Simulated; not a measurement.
# MoCNCl, PBE: a self-consistent calculation at fixed positions

Program: an electronic-structure code (development build), plane waves with its own PAW datasets. The system is an isolated atom, molecule or cluster in a periodic box.

## Input

Lengths are in Å, energies in eV and positions fractional. Keys for the starting density, mixing and convergence are left out.

```yaml
crystal:
  lattice:
    - [10.840352, 0.0, 0.0]
    - [0.0, 11.477304, 0.0]
    - [0.0, 0.0, 10.948946]
  atoms:
    - { symbol: Mo, position: [0.381369235, 0.528307987, 0.452405721] }
    - { symbol: C, position: [0.537163002, 0.419536045, 0.403779147] }
    - { symbol: "N", position: [0.618630765, 0.360204499, 0.377586704] }
    - { symbol: Cl, position: [0.427188599, 0.639795501, 0.622413296] }
kpoints:
  mp_grid: { grid: [1, 1, 1], shift: [0.0, 0.0, 0.0] }
magnetization:
  spin_polarized: false
scf:
  occupations: { method: fermi_dirac, width: 0.0177 }
  lower_state_search: "off"
hamiltonian:
  pseudopotentials: { kind: paw }
  xc: pbe
basis:
  ecutwfc: 420
```

## Result

- Free energy: -6663.9621 eV per cell, -1665.9905 eV per atom (its zero depends on the PAW datasets)
- Energy extrapolated to zero smearing: -6663.9269 eV per cell
- Valence electrons: 30
- k-points at the start of the run: 1
- Spin: not polarised

Electrons near each atom are the smooth valence density's integral over a sphere (radii in Å: Mo 1.40, C 1.06, N 1.02, Cl 1.28). The spheres may overlap, only waves up to 11 Å⁻¹ are summed, and the values aren't ionic charges.

| Atom | Electrons |
|---|---|
| Mo 1 | 12.29 |
| C 2 | 4.66 |
| N 3 | 5.23 |
| Cl 4 | 6.16 |

Long-wave Fourier components of the smooth valence density, as its integral over the cell times exp(-iG·r), in electrons:

| h k l | d, Å | Re | Im |
|---|---|---|---|
| 0 1 0 | 11.477 | -23.7 | 1.71 |
| 0 0 1 | 10.949 | -24.0 | -4.78 |
| 1 0 0 | 10.840 | -23.0 | -7.29 |
| 0 1 1 | 7.922 | 13.1 | 3.19 |
| 0 1 -1 | 7.922 | 25.9 | -6.12 |
| 1 1 0 | 7.881 | 24.7 | 5.57 |
| 1 -1 0 | 7.881 | 11.4 | 8.62 |
| 1 0 1 | 7.703 | 20.7 | 10.1 |
| 1 0 -1 | 7.703 | 15.9 | 3.66 |
| 1 1 1 | 6.396 | -15.3 | -9.72 |
| 1 1 -1 | 6.396 | -24.1 | -1.15 |
| 1 -1 1 | 6.396 | -15.8 | -10.2 |
| 1 -1 -1 | 6.396 | -3.79 | -5.54 |
| 0 2 0 | 5.739 | 10.5 | -2.31 |

This state isn't known to be the ground state.
